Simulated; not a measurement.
# Rb2Pt2Cl6K2Br6, r2SCAN: a self-consistent calculation at fixed positions

Program: an electronic-structure code (development build), plane waves with its own PAW datasets. The cell is a stack of two films. It was generated, and needn't be a real material.

## Input

Lengths are in Å, energies in eV and positions fractional. Keys for the starting density, mixing and convergence are left out.

```yaml
crystal:
  lattice:
    - [7.119461, -0.143664, 0.135303]
    - [3.435314, 6.281176, -0.121874]
    - [0.233217, -0.377214, 11.958702]
  atoms:
    - { symbol: Rb, position: [0.165886, 0.684145, 0.320272] }
    - { symbol: Rb, position: [0.489581, 0.023067, 0.111763] }
    - { symbol: Pt, position: [0.819503, 0.34418, 0.22789] }
    - { symbol: Cl, position: [0.132609, 0.241084, 0.341914] }
    - { symbol: Cl, position: [0.989361, 0.525246, 0.115396] }
    - { symbol: Cl, position: [0.505319, 0.522433, 0.10788] }
    - { symbol: Cl, position: [0.673558, 0.217022, 0.342395] }
    - { symbol: Cl, position: [0.670331, 0.672576, 0.33651] }
    - { symbol: Cl, position: [0.963565, 0.06204, 0.103955] }
    - { symbol: Pt, position: [0.568137, 0.557249, 0.7003] }
    - { symbol: K, position: [0.905633, 0.906036, 0.82973] }
    - { symbol: K, position: [0.224483, 0.244904, 0.587718] }
    - { symbol: Br, position: [0.739364, 0.73374, 0.589352] }
    - { symbol: Br, position: [0.404708, 0.860189, 0.824811] }
    - { symbol: Br, position: [0.399125, 0.386328, 0.827753] }
    - { symbol: Br, position: [0.708479, 0.248082, 0.586182] }
    - { symbol: Br, position: [0.891307, 0.42392, 0.831864] }
    - { symbol: Br, position: [0.233563, 0.726706, 0.582871] }
kpoints:
  mp_grid: { grid: [3, 3, 2], shift: [0.0, 0.5, 0.5] }
magnetization:
  spin_polarized: false
scf:
  occupations: { method: cold, width: 0.0106 }
  lower_state_search: "off"
hamiltonian:
  pseudopotentials: { kind: paw }
  xc: r2scan
basis:
  ecutwfc: 500
```

## Result

- Free energy: -57993.7164 eV per cell, -3221.8731 eV per atom (its zero depends on the PAW datasets)
- Energy extrapolated to zero smearing: -57993.7164 eV per cell
- Valence electrons: 156
- k-points at the start of the run: 9
- Spin: not polarised

Electrons near each atom are the smooth valence density's integral over a sphere (radii in Å: Rb 1.40, Pt 1.40, Cl 1.28, K 1.40, Br 1.40). The spheres may overlap, only waves up to 11 Å⁻¹ are summed, and the values aren't ionic charges.

| Atom | Electrons |
|---|---|
| Rb 1 | 7.46 |
| Rb 2 | 7.43 |
| Pt 3 | 17.05 |
| Cl 4 | 6.18 |
| Cl 5 | 6.18 |
| Cl 6 | 6.12 |
| Cl 7 | 6.38 |
| Cl 8 | 6.21 |
| Cl 9 | 6.29 |
| Pt 10 | 17.02 |
| K 11 | 7.78 |
| K 12 | 7.80 |
| Br 13 | 6.09 |
| Br 14 | 6.22 |
| Br 15 | 6.06 |
| Br 16 | 6.25 |
| Br 17 | 6.00 |
| Br 18 | 6.07 |

Long-wave Fourier components of the smooth valence density, as its integral over the cell times exp(-iG·r), in electrons:

| h k l | d, Å | Re | Im |
|---|---|---|---|
| 0 0 1 | 11.936 | -6.16 | -3.69 |
| 0 1 0 | 6.340 | -27.8 | -8.62 |
| 1 0 0 | 6.306 | -5.77 | 21.6 |
| 1 1 0 | 6.105 | 18.4 | -22.9 |
| 0 0 2 | 5.968 | -37.0 | -17.4 |
| 0 1 -1 | 5.745 | 25.6 | 0.66 |
| 1 0 1 | 5.725 | 12.5 | -16.8 |
| 0 1 1 | 5.465 | -12.0 | -2.95 |
| 1 1 1 | 5.441 | -5.09 | 3.78 |
| 1 0 -1 | 5.437 | -3.59 | 22.2 |
| 1 1 -1 | 5.429 | 3.22 | -0.74 |
| 0 1 -2 | 4.482 | 23.4 | -4.71 |
| 1 0 2 | 4.476 | 7.51 | -7.69 |
| 1 1 2 | 4.273 | -26.0 | 14.2 |

This state isn't known to be the ground state.
